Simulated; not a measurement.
# NiMn3N, HSE06: a self-consistent calculation at fixed positions

Program: an electronic-structure code (development build), plane waves with its own PAW datasets. The cell is strained, with displaced atoms. It was generated, and needn't be a real material.

## Input

Lengths are in Å, energies in eV and positions fractional. Keys for the starting density, mixing and convergence are left out.

```yaml
crystal:
  lattice:
    - [3.993955, 0.01724, 0.011895]
    - [0.01724, 3.997483, 0.033461]
    - [0.011895, 0.033461, 4.024213]
  atoms:
    - { symbol: Ni, position: [0.941254, 0.948268, 0.030155], spin: 2.0 }
    - { symbol: Mn, position: [0.968175, 0.518386, 0.503591], spin: 4.5 }
    - { symbol: Mn, position: [0.46534, 0.993792, 0.487301], spin: 4.5 }
    - { symbol: Mn, position: [0.443806, 0.461969, 0.955331], spin: 4.5 }
    - { symbol: "N", position: [0.454636, 0.504748, 0.472431] }
kpoints:
  mp_grid: { grid: [3, 3, 3], shift: [0, 0, 0] }
magnetization:
  spin_polarized: true
scf:
  occupations: { method: fermi_dirac, width: 0.1062 }
  lower_state_search: full
hamiltonian:
  pseudopotentials: { kind: paw }
  xc: hse06
basis:
  ecutwfc: 420
```

## Result

The hybrid ran on the mesh above. Its free energy and density were then corrected to a 5×5×5 mesh, by adding the change that a PBE run showed between the two meshes.

- Free energy: -17916.6784 eV per cell, -3583.3357 eV per atom (its zero depends on the PAW datasets)
- Valence electrons: 68
- k-points at the start of the run: 14
- Spin: collinear
- Total spin moment of the cell: about 3.2 μB

Electrons near each atom are the smooth valence density's integral over a sphere (radii in Å: Ni 1.38, Mn 1.40, N 1.02). The spheres may overlap, only waves up to 11 Å⁻¹ are summed, and the values aren't ionic charges. The spin moments are the program's own, from other spheres that don't overlap.

| Atom | Electrons | Spin moment, μB |
|---|---|---|
| Ni 1 | 17.41 | -0.76 |
| Mn 2 | 14.61 | 3.52 |
| Mn 3 | 14.56 | 3.54 |
| Mn 4 | 14.53 | -3.45 |
| N 5 | 5.15 | -0.04 |

Long-wave Fourier components of the smooth valence density, as the integral over the cell of the density times exp(-iG·r), in electrons:

| h k l | d, Å | Re | Im |
|---|---|---|---|
| 0 0 1 | 4.024 | -1.32 | -0.93 |
| 0 1 0 | 3.997 | -1.06 | 4.04 |
| 1 0 0 | 3.994 | -0.75 | 0.05 |
| 0 1 1 | 2.860 | 7.68 | -5.31 |
| 1 0 1 | 2.843 | 7.62 | -0.95 |
| 1 1 0 | 2.837 | 2.00 | 11.5 |
| 1 0 -1 | 2.826 | 4.61 | 5.84 |
| 1 -1 0 | 2.813 | 6.91 | -2.14 |
| 0 1 -1 | 2.812 | 4.64 | 5.75 |
| 1 1 1 | 2.336 | 30.2 | 14.6 |
| 1 -1 -1 | 2.314 | 33.8 | 4.59 |
| 1 1 -1 | 2.302 | 29.8 | 13.8 |
| 1 -1 1 | 2.297 | 33.4 | 4.99 |
| 0 0 2 | 2.012 | 33.1 | 1.77 |

This state isn't known to be the ground state. The atoms' spin moments are those before the correction to the finer mesh.
